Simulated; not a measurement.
# BeN2, PBE: a self-consistent calculation at fixed positions

Program: an electronic-structure code (development build), plane waves with its own PAW datasets. The cell is a known structure type with other elements put in, at an estimated volume. It was generated, and needn't be a real material.

## Input

Lengths are in Å, energies in eV and positions fractional. Keys for the starting density, mixing and convergence are left out.

```yaml
crystal:
  lattice:
    - [0.0, 2.295099, 2.295099]
    - [2.295099, 0.0, 2.295099]
    - [2.295099, 2.295099, 0.0]
  atoms:
    - { symbol: Be, position: [0.0, 0.0, 0.0] }
    - { symbol: "N", position: [0.25, 0.25, 0.25] }
    - { symbol: "N", position: [0.75, 0.75, 0.75] }
kpoints:
  mp_grid: { grid: [7, 7, 7], shift: [0.0, 0.0, 0.0] }
magnetization:
  spin_polarized: false
scf:
  occupations: { method: fermi_dirac }
  lower_state_search: "off"
hamiltonian:
  pseudopotentials: { kind: paw }
  xc: pbe
basis:
  ecutwfc: 420
```

## Result

- Free energy: -856.4148 eV per cell, -285.4716 eV per atom (its zero depends on the PAW datasets)
- Energy extrapolated to zero smearing: -856.3998 eV per cell
- Valence electrons: 12
- k-points at the start of the run: 20
- Spin: not polarised

Electrons near each atom are the smooth valence density's integral over a sphere (radii in Å: Be 1.31, N 1.02). The spheres may overlap, only waves up to 11 Å⁻¹ are summed, and the values aren't ionic charges.

| Atom | Electrons |
|---|---|
| Be 1 | 2.63 |
| N 2 | 4.49 |
| N 3 | 4.49 |

Long-wave Fourier components of the smooth valence density, as its integral over the cell times exp(-iG·r), in electrons:

| h k l | d, Å | Re | Im |
|---|---|---|---|
| 0 0 1 | 2.650 | 0.34 | 0.00 |
| 0 1 0 | 2.650 | 0.34 | 0.00 |
| 1 0 0 | 2.650 | 0.34 | 0.00 |
| 1 1 1 | 2.650 | 0.34 | 0.00 |
| 0 1 1 | 2.295 | -4.72 | 0.00 |
| 1 0 1 | 2.295 | -4.72 | 0.00 |
| 1 1 0 | 2.295 | -4.72 | 0.00 |
| 0 1 -1 | 1.623 | 2.44 | 0.00 |
| 1 0 -1 | 1.623 | 2.44 | 0.00 |
| 1 1 2 | 1.623 | 2.44 | 0.00 |
| 1 -1 0 | 1.623 | 2.44 | 0.00 |
| 1 2 1 | 1.623 | 2.44 | 0.00 |
| 2 1 1 | 1.623 | 2.44 | 0.00 |
| 0 1 2 | 1.384 | -0.09 | 0.00 |

This state isn't known to be the ground state.
